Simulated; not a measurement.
# CsTa3F10Ca2, a composed functional: a self-consistent calculation at fixed positions

Program: an electronic-structure code (development build), plane waves with its own PAW datasets. The cell is a known structure type with other elements put in, at an estimated volume. It was generated, and needn't be a real material.

## Input

Lengths are in Å, energies in eV and positions fractional. Keys for the starting density, mixing and convergence are left out.

```yaml
crystal:
  lattice:
    - [4.03544, 0.0, 0.0]
    - [0.0, 4.03544, 0.0]
    - [0.0, 0.0, 15.922759]
  atoms:
    - { symbol: Cs, position: [0.5, 0.5, 0.5] }
    - { symbol: Ta, position: [0.0, 0.0, 0.0] }
    - { symbol: Ta, position: [0.0, 0.0, 0.2788] }
    - { symbol: Ta, position: [0.0, 0.0, 0.7212] }
    - { symbol: F, position: [0.0, 0.5, 0.255] }
    - { symbol: F, position: [0.5, 0.0, 0.255] }
    - { symbol: F, position: [0.0, 0.5, 0.745] }
    - { symbol: F, position: [0.5, 0.0, 0.745] }
    - { symbol: F, position: [0.0, 0.0, 0.125] }
    - { symbol: F, position: [0.0, 0.0, 0.875] }
    - { symbol: F, position: [0.0, 0.0, 0.391] }
    - { symbol: F, position: [0.0, 0.0, 0.609] }
    - { symbol: Ca, position: [0.5, 0.5, 0.146] }
    - { symbol: Ca, position: [0.5, 0.5, 0.854] }
    - { symbol: F, position: [0.0, 0.5, 0.0] }
    - { symbol: F, position: [0.5, 0.0, 0.0] }
kpoints:
  mp_grid: { grid: [5, 5, 2], shift: [0.0, 0.0, 0.5] }
magnetization:
  spin_polarized: false
scf:
  occupations: { method: fermi_dirac, width: 0.0428 }
  lower_state_search: "off"
hamiltonian:
  pseudopotentials: { kind: paw }
  xc:
    exchange: { pbe: { weight: 1.0, kappa: 1.044, mu: 0.259 } }
    correlation: pbe
total_charge: 1
basis:
  ecutwfc: 420
```

## Result

- Free energy: -47499.2541 eV per cell, -2968.7034 eV per atom (its zero depends on the PAW datasets)
- Energy extrapolated to zero smearing: -47499.1965 eV per cell
- Valence electrons: 137
- k-points at the start of the run: 6
- Spin: not polarised

Electrons near each atom are the smooth valence density's integral over a sphere (radii in Å: Cs 1.40, Ta 1.40, F 0.96, Ca 1.40). The spheres may overlap, only waves up to 11 Å⁻¹ are summed, and the values aren't ionic charges.

| Atom | Electrons |
|---|---|
| Cs 1 | 6.67 |
| Ta 2 | 11.90 |
| Ta 3 | 11.91 |
| Ta 4 | 11.91 |
| F 5 | 6.79 |
| F 6 | 6.79 |
| F 7 | 6.79 |
| F 8 | 6.79 |
| F 9 | 6.75 |
| F 10 | 6.75 |
| F 11 | 6.82 |
| F 12 | 6.82 |
| Ca 13 | 8.38 |
| Ca 14 | 8.38 |
| F 15 | 6.80 |
| F 16 | 6.80 |

Long-wave Fourier components of the smooth valence density, as its integral over the cell times exp(-iG·r), in electrons:

| h k l | d, Å | Re | Im |
|---|---|---|---|
| 0 0 1 | 15.923 | 23.4 | 0.00 |
| 0 0 2 | 7.961 | -18.0 | 0.00 |
| 0 0 3 | 5.308 | 12.3 | 0.00 |
| 0 1 0 | 4.035 | 31.7 | 0.00 |
| 1 0 0 | 4.035 | 31.7 | 0.00 |
| 0 0 4 | 3.981 | 27.0 | 0.00 |
| 0 1 1 | 3.912 | 0.95 | 0.00 |
| 0 1 -1 | 3.912 | 0.95 | 0.00 |
| 1 0 1 | 3.912 | 0.95 | 0.00 |
| 1 0 -1 | 3.912 | 0.95 | 0.00 |
| 0 1 2 | 3.599 | -5.10 | 0.00 |
| 0 1 -2 | 3.599 | -5.10 | 0.00 |
| 1 0 2 | 3.599 | -5.10 | 0.00 |
| 1 0 -2 | 3.599 | -5.10 | 0.00 |

This state isn't known to be the ground state.
